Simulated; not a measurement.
# Cs4Si2Sb4, PBE: a self-consistent calculation at fixed positions

Program: an electronic-structure code (development build), plane waves with its own PAW datasets. The cell is a known structure type with other elements put in, then strained and with its atoms displaced. It was generated, and needn't be a real material.

## Input

Lengths are in Å, energies in eV and positions fractional. Keys for the starting density, mixing and convergence are left out.

```yaml
crystal:
  lattice:
    - [0.070736, -0.005089, 6.698425]
    - [7.618265, -4.154286, 3.432917]
    - [7.438853, 3.948541, -3.271637]
  atoms:
    - { symbol: Cs, position: [0.286173, 0.059786, 0.630667] }
    - { symbol: Cs, position: [0.658069, 0.968343, 0.307165] }
    - { symbol: Cs, position: [0.139028, 0.692447, 0.999711] }
    - { symbol: Cs, position: [0.808524, 0.311255, 0.934924] }
    - { symbol: Si, position: [0.188219, 0.564559, 0.456649] }
    - { symbol: Si, position: [0.755142, 0.50513, 0.491026] }
    - { symbol: Sb, position: [0.334787, 0.742311, 0.421972] }
    - { symbol: Sb, position: [0.619519, 0.280857, 0.529776] }
    - { symbol: Sb, position: [0.119069, 0.403284, 0.753062] }
    - { symbol: Sb, position: [0.86625, 0.55473, 0.250892] }
kpoints:
  mp_grid: { grid: [4, 3, 3], shift: [0.0, 0.5, 0.5] }
magnetization:
  spin_polarized: false
scf:
  occupations: { method: fermi_dirac }
  lower_state_search: "off"
hamiltonian:
  pseudopotentials: { kind: paw }
  xc: pbe
basis:
  ecutwfc: 420
```

## Result

- Free energy: -49893.0410 eV per cell, -4989.3041 eV per atom (its zero depends on the PAW datasets)
- Energy extrapolated to zero smearing: -49893.0314 eV per cell
- Valence electrons: 104
- k-points at the start of the run: 19
- Spin: not polarised

Electrons near each atom are the smooth valence density's integral over a sphere (radii in Å: Cs 1.40, Si 1.40, Sb 1.40). The spheres may overlap, only waves up to 11 Å⁻¹ are summed, and the values aren't ionic charges.

| Atom | Electrons |
|---|---|
| Cs 1 | 6.70 |
| Cs 2 | 6.70 |
| Cs 3 | 6.69 |
| Cs 4 | 6.71 |
| Si 5 | 3.67 |
| Si 6 | 3.76 |
| Sb 7 | 13.46 |
| Sb 8 | 13.21 |
| Sb 9 | 13.36 |
| Sb 10 | 13.36 |

Long-wave Fourier components of the smooth valence density, as its integral over the cell times exp(-iG·r), in electrons:

| h k l | d, Å | Re | Im |
|---|---|---|---|
| 0 1 1 | 7.525 | 24.7 | 1.22 |
| 0 1 0 | 7.211 | -24.9 | -2.79 |
| 0 0 1 | 7.050 | -25.0 | -3.46 |
| 1 1 0 | 6.168 | -2.76 | -2.30 |
| 1 0 -1 | 6.071 | 4.40 | -1.48 |
| 1 1 -1 | 5.163 | -6.98 | 2.92 |
| 1 0 0 | 5.158 | 4.41 | -1.09 |
| 1 2 0 | 4.326 | 12.6 | 5.62 |
| 0 2 1 | 4.317 | -10.9 | -4.87 |
| 1 -1 -1 | 4.256 | 15.2 | -0.85 |
| 1 1 1 | 4.253 | -11.7 | -0.64 |
| 0 1 2 | 4.214 | -5.69 | -3.79 |
| 1 0 -2 | 4.192 | -20.4 | -1.69 |
| 1 2 1 | 4.057 | -4.37 | -2.47 |

This state isn't known to be the ground state.
